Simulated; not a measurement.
# Sc6Os2, a composed functional +U: a self-consistent calculation at fixed positions

Program: an electronic-structure code (development build), plane waves with its own PAW datasets. The cell is disordered. It was generated, and needn't be a real material.

## Input

Lengths are in Å, energies in eV and positions fractional. Keys for the starting density, mixing and convergence are left out.

```yaml
crystal:
  lattice:
    - [5.096724, -1.116509, 0.573149]
    - [0.612552, 5.276069, 1.247]
    - [-0.346524, 0.448023, 5.948416]
  atoms:
    - { symbol: Sc, position: [0.622604, 0.921929, 0.674031] }
    - { symbol: Sc, position: [0.423106, 0.410088, 0.928275] }
    - { symbol: Sc, position: [0.303641, 0.856279, 0.08001] }
    - { symbol: Sc, position: [0.08531, 0.341158, 0.329302] }
    - { symbol: Sc, position: [0.801483, 0.894807, 0.233026] }
    - { symbol: Sc, position: [0.112172, 0.750323, 0.622199] }
    - { symbol: Os, position: [0.887666, 0.27463, 0.826624] }
    - { symbol: Os, position: [0.5807, 0.412318, 0.417586] }
kpoints:
  mp_grid: { grid: [4, 4, 3], shift: [0.5, 0.5, 0.5] }
magnetization:
  spin_polarized: false
scf:
  occupations: { method: gaussian, width: 0.0505 }
  lower_state_search: "off"
hamiltonian:
  pseudopotentials: { kind: paw }
  xc: { exchange: { slater: 0.14, b88: 0.86 }, correlation: lyp }
  hubbard:
    projectors: all-electron-ortho-atomic
    sites: [{ species: Os, l: d, u_eff: 3.91 }]
basis:
  ecutwfc: 420
```

## Result

- Free energy: -35488.4013 eV per cell, -4436.0502 eV per atom (its zero depends on the PAW datasets)
- Energy extrapolated to zero smearing: -35488.3929 eV per cell
- Valence electrons: 98
- k-points at the start of the run: 24
- Spin: not polarised

Electrons near each atom are the smooth valence density's integral over a sphere (radii in Å: Sc 1.40, Os 1.40). The spheres may overlap, only waves up to 11 Å⁻¹ are summed, and the values aren't ionic charges.

| Atom | Electrons |
|---|---|
| Sc 1 | 9.87 |
| Sc 2 | 9.74 |
| Sc 3 | 9.74 |
| Sc 4 | 9.70 |
| Sc 5 | 9.85 |
| Sc 6 | 9.75 |
| Os 7 | 14.89 |
| Os 8 | 14.84 |

Eigenvalues of the Hubbard occupation matrices (for one spin):

- Os 7 5d: 0.66 0.69 0.75 0.80 0.83
- Os 8 5d: 0.64 0.70 0.72 0.82 0.84

Long-wave Fourier components of the smooth valence density, as its integral over the cell times exp(-iG·r), in electrons:

| h k l | d, Å | Re | Im |
|---|---|---|---|
| 0 0 1 | 5.702 | -3.46 | 2.25 |
| 1 0 0 | 5.226 | -1.43 | 6.86 |
| 0 1 0 | 5.196 | -5.31 | -6.76 |
| 0 1 1 | 4.577 | 8.47 | -0.26 |
| 1 0 1 | 3.974 | -3.48 | -5.39 |
| 1 -1 0 | 3.855 | -3.78 | 7.79 |
| 1 0 -1 | 3.742 | 2.92 | -8.77 |
| 1 1 0 | 3.535 | 12.8 | 2.64 |
| 1 -1 -1 | 3.491 | 1.01 | 20.7 |
| 1 1 1 | 3.397 | 3.58 | -2.45 |
| 0 1 -1 | 3.374 | 2.89 | -3.49 |
| 1 -1 1 | 2.961 | -5.33 | -6.89 |
| 0 1 2 | 2.887 | 21.0 | -22.3 |
| 0 0 2 | 2.851 | -6.11 | 7.11 |

This state isn't known to be the ground state.
